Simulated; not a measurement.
# Rb2I6Pt, LDA: a self-consistent calculation at fixed positions

Program: an electronic-structure code (development build), plane waves with its own PAW datasets. The cell is a slab in vacuum. It was generated, and needn't be a real material.

## Input

Lengths are in Å, energies in eV and positions fractional. Keys for the starting density, mixing and convergence are left out.

```yaml
crystal:
  lattice:
    - [8.054847, 0.0, 0.0]
    - [-4.252565, 17.841352, 0.0]
    - [0.0, 0.0, 18.63695061]
  atoms:
    - { symbol: Rb, position: [0.739893, 0.979375, 0.53301359] }
    - { symbol: Rb, position: [0.556387, 0.643423, 0.4733831] }
    - { symbol: I, position: [0.687013, 0.467878, 0.54143559] }
    - { symbol: I, position: [0.566276, 0.151488, 0.46439314] }
    - { symbol: I, position: [0.192125, 0.960559, 0.52899938] }
    - { symbol: I, position: [0.097718, 0.669525, 0.4600771] }
    - { symbol: I, position: [0.087277, 0.161546, 0.4560832] }
    - { symbol: I, position: [0.225155, 0.470769, 0.5439168] }
    - { symbol: Pt, position: [0.14424, 0.813128, 0.49320414] }
kpoints:
  mp_grid: { grid: [3, 1, 1], shift: [0.5, 0.0, 0.0] }
magnetization:
  spin_polarized: false
scf:
  occupations: { method: methfessel_paxton, width: 0.2733 }
  lower_state_search: "off"
hamiltonian:
  pseudopotentials: { kind: paw }
  xc: lda
efield:
  axis: 3
  dipole_correction: true
basis:
  ecutwfc: 420
```

## Result

- Free energy: -62719.4933 eV per cell, -6968.8326 eV per atom (its zero depends on the PAW datasets)
- Energy extrapolated to zero smearing: -62719.5030 eV per cell
- Valence electrons: 138
- k-points at the start of the run: 2
- Spin: not polarised

Electrons near each atom are the smooth valence density's integral over a sphere (radii in Å: Rb 1.40, I 1.40, Pt 1.40). The spheres may overlap, only waves up to 11 Å⁻¹ are summed, and the values aren't ionic charges.

| Atom | Electrons |
|---|---|
| Rb 1 | 7.41 |
| Rb 2 | 7.41 |
| I 3 | 14.93 |
| I 4 | 14.92 |
| I 5 | 15.02 |
| I 6 | 15.04 |
| I 7 | 14.92 |
| I 8 | 14.92 |
| Pt 9 | 16.67 |

Long-wave Fourier components of the smooth valence density, as the integral over the cell of the density times exp(-iG·r), in electrons:

| h k l | d, Å | Re | Im |
|---|---|---|---|
| 0 0 1 | 18.637 | -132 | -0.96 |
| 0 1 0 | 17.841 | 3.73 | 8.43 |
| 0 1 1 | 12.888 | -4.93 | -14.9 |
| 0 1 -1 | 12.888 | -3.36 | -2.64 |
| 0 0 2 | 9.319 | 116 | 1.82 |
| 0 2 0 | 8.921 | 16.6 | -16.8 |
| 0 1 2 | 8.260 | 6.64 | 20.6 |
| 0 1 -2 | 8.260 | 3.87 | -1.44 |
| 0 2 1 | 8.046 | -31.5 | 33.2 |
| 0 2 -1 | 8.046 | 0.37 | -1.92 |
| 1 -1 0 | 7.878 | -9.57 | -26.3 |
| 1 0 0 | 7.835 | 16.6 | -29.6 |
| 1 -1 1 | 7.256 | 8.92 | 29.1 |
| 1 -1 -1 | 7.256 | 9.95 | 22.5 |

This state isn't known to be the ground state.
